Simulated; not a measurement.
# S2PdIr2, r2SCAN +U with spin-orbit coupling: a self-consistent calculation at fixed positions

Program: an electronic-structure code (development build), plane waves with its own PAW datasets. The cell is a known structure type with other elements put in, at an estimated volume. It was generated, and needn't be a real material.

## Input

Lengths are in Å, energies in eV and positions fractional. Keys for the starting density, mixing and convergence are left out.

```yaml
crystal:
  lattice:
    - [0.0, 3.655331, 0.0]
    - [3.655331, 0.0, 0.0]
    - [1.827665, 1.827665, -6.329653]
  atoms:
    - { symbol: S, position: [0.3474, 0.3474, 0.3052] }
    - { symbol: S, position: [0.6526, 0.6526, 0.6948] }
    - { symbol: Pd, position: [0.0, 0.0, 0.0], spin: 1, spin_axis: [0.26732, 0.26732, -0.92579] }
    - { symbol: Ir, position: [0.75, 0.25, 0.5], spin: 1, spin_axis: [0.26732, 0.26732, -0.92579] }
    - { symbol: Ir, position: [0.25, 0.75, 0.5], spin: 1, spin_axis: [0.26732, 0.26732, -0.92579] }
kpoints:
  mp_grid: { grid: [5, 5, 3], shift: [0.0, 0.0, 0.5] }
magnetization:
  noncollinear: true
  spin_orbit: true
scf:
  occupations: { method: gaussian, width: 0.2134 }
hamiltonian:
  pseudopotentials: { kind: paw_fr }
  xc: r2scan
  hubbard:
    projectors: all-electron-ortho-atomic
    sites:
      - { species: Ir, l: d, u_eff: 3.19 }
      - { species: Pd, l: d, u_eff: 0.52 }
basis:
  ecutwfc: 500
```

## Result

- Free energy: -32628.7461 eV per cell, -6525.7492 eV per atom (its zero depends on the PAW datasets)
- Energy extrapolated to zero smearing: -32628.7142 eV per cell
- Valence electrons: 64
- k-points at the start of the run: 24
- Spin: spinor wavefunctions, with every site's spin moment under 0.01 μB

Electrons near each atom are the smooth valence density's integral over a sphere (radii in Å: S 1.32, Pd 1.40, Ir 1.40). The spheres may overlap, only waves up to 11 Å⁻¹ are summed, and the values aren't ionic charges.

| Atom | Electrons |
|---|---|
| S 1 | 6.18 |
| S 2 | 6.18 |
| Pd 3 | 16.98 |
| Ir 4 | 17.04 |
| Ir 5 | 17.04 |

Eigenvalues of the Hubbard occupation matrices (spin and orbital together):

- Pd 3 4d: 0.95 0.95 0.96 0.96 0.96 0.96 0.97 0.97 0.98 0.98
- Ir 4 5d: 0.72 0.72 0.80 0.80 0.81 0.81 0.86 0.86 0.88 0.88
- Ir 5 5d: 0.72 0.72 0.80 0.80 0.81 0.81 0.86 0.86 0.88 0.88

Long-wave Fourier components of the smooth valence density, as its integral over the cell times exp(-iG·r), in electrons:

| h k l | d, Å | Re | Im |
|---|---|---|---|
| 0 0 1 | 6.330 | -16.8 | 0.00 |
| 0 1 0 | 3.512 | 9.38 | 0.00 |
| 1 0 0 | 3.512 | 9.38 | 0.00 |
| 0 1 1 | 3.512 | 9.38 | 0.00 |
| 1 0 1 | 3.512 | 9.38 | 0.00 |
| 0 0 2 | 3.165 | 28.9 | 0.00 |
| 0 1 -1 | 2.763 | 15.1 | 0.00 |
| 1 0 -1 | 2.763 | 15.1 | 0.00 |
| 0 1 2 | 2.763 | 15.1 | 0.00 |
| 1 0 2 | 2.763 | 15.1 | 0.00 |
| 1 -1 0 | 2.585 | -2.92 | 0.00 |
| 1 1 1 | 2.585 | -2.92 | 0.00 |
| 1 1 0 | 2.393 | 23.9 | 0.00 |
| 1 -1 1 | 2.393 | 23.9 | 0.00 |

This state isn't known to be the ground state.
